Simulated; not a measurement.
# Pt4Au2Sr4, r2SCAN: a self-consistent calculation at fixed positions

Program: an electronic-structure code (development build), plane waves with its own PAW datasets. The cell is a known structure type with other elements put in, at an estimated volume. It was generated, and needn't be a real material.

## Input

Lengths are in Å, energies in eV and positions fractional. Keys for the starting density, mixing and convergence are left out.

```yaml
crystal:
  lattice:
    - [5.068269, 2.956655, 0.0]
    - [5.068269, -2.956655, 0.0]
    - [1.86754, 0.0, -7.981112]
  atoms:
    - { symbol: Pt, position: [0.27382, 0.99836, 0.99744] }
    - { symbol: Pt, position: [0.00164, 0.72618, 0.50256] }
    - { symbol: Pt, position: [0.72618, 0.00164, 0.00256] }
    - { symbol: Pt, position: [0.99836, 0.27382, 0.49744] }
    - { symbol: Au, position: [0.1312, 0.8688, 0.75] }
    - { symbol: Au, position: [0.8688, 0.1312, 0.25] }
    - { symbol: Sr, position: [0.49302, 0.21062, 0.64778] }
    - { symbol: Sr, position: [0.78938, 0.50698, 0.85222] }
    - { symbol: Sr, position: [0.50698, 0.78938, 0.35222] }
    - { symbol: Sr, position: [0.21062, 0.49302, 0.14778] }
kpoints:
  mp_grid: { grid: [4, 4, 3], shift: [0.5, 0.5, 0.0] }
magnetization:
  spin_polarized: false
scf:
  occupations: { method: fermi_dirac }
  lower_state_search: "off"
hamiltonian:
  pseudopotentials: { kind: paw }
  xc: r2scan
basis:
  ecutwfc: 500
```

## Result

- Free energy: -90703.0584 eV per cell, -9070.3058 eV per atom (its zero depends on the PAW datasets)
- Energy extrapolated to zero smearing: -90703.0012 eV per cell
- Valence electrons: 150
- k-points at the start of the run: 16
- Spin: not polarised

Electrons near each atom are the smooth valence density's integral over a sphere (radii in Å: Pt 1.40, Au 1.40, Sr 1.40). The spheres may overlap, only waves up to 11 Å⁻¹ are summed, and the values aren't ionic charges.

| Atom | Electrons |
|---|---|
| Pt 1 | 17.05 |
| Pt 2 | 17.05 |
| Pt 3 | 17.05 |
| Pt 4 | 17.05 |
| Au 5 | 17.95 |
| Au 6 | 17.95 |
| Sr 7 | 8.07 |
| Sr 8 | 8.07 |
| Sr 9 | 8.07 |
| Sr 10 | 8.07 |

Long-wave Fourier components of the smooth valence density, as its integral over the cell times exp(-iG·r), in electrons:

| h k l | d, Å | Re | Im |
|---|---|---|---|
| 0 1 0 | 5.073 | 36.4 | 0.00 |
| 1 0 0 | 5.073 | 36.4 | 0.00 |
| 1 1 0 | 4.935 | 15.0 | 0.00 |
| 0 1 1 | 4.528 | 10.2 | 0.00 |
| 1 0 1 | 4.528 | -10.2 | 0.00 |
| 0 1 -1 | 4.071 | 34.8 | 0.00 |
| 1 0 -1 | 4.071 | -34.8 | 0.00 |
| 0 0 2 | 3.991 | 18.4 | 0.00 |
| 1 1 2 | 3.520 | -10.0 | 0.00 |
| 0 1 2 | 3.332 | -4.27 | 0.00 |
| 1 0 2 | 3.332 | -4.27 | 0.00 |
| 0 1 -2 | 2.972 | 12.7 | 0.00 |
| 1 0 -2 | 2.972 | 12.7 | 0.00 |
| 1 -1 0 | 2.957 | -12.6 | 0.00 |

This state isn't known to be the ground state.
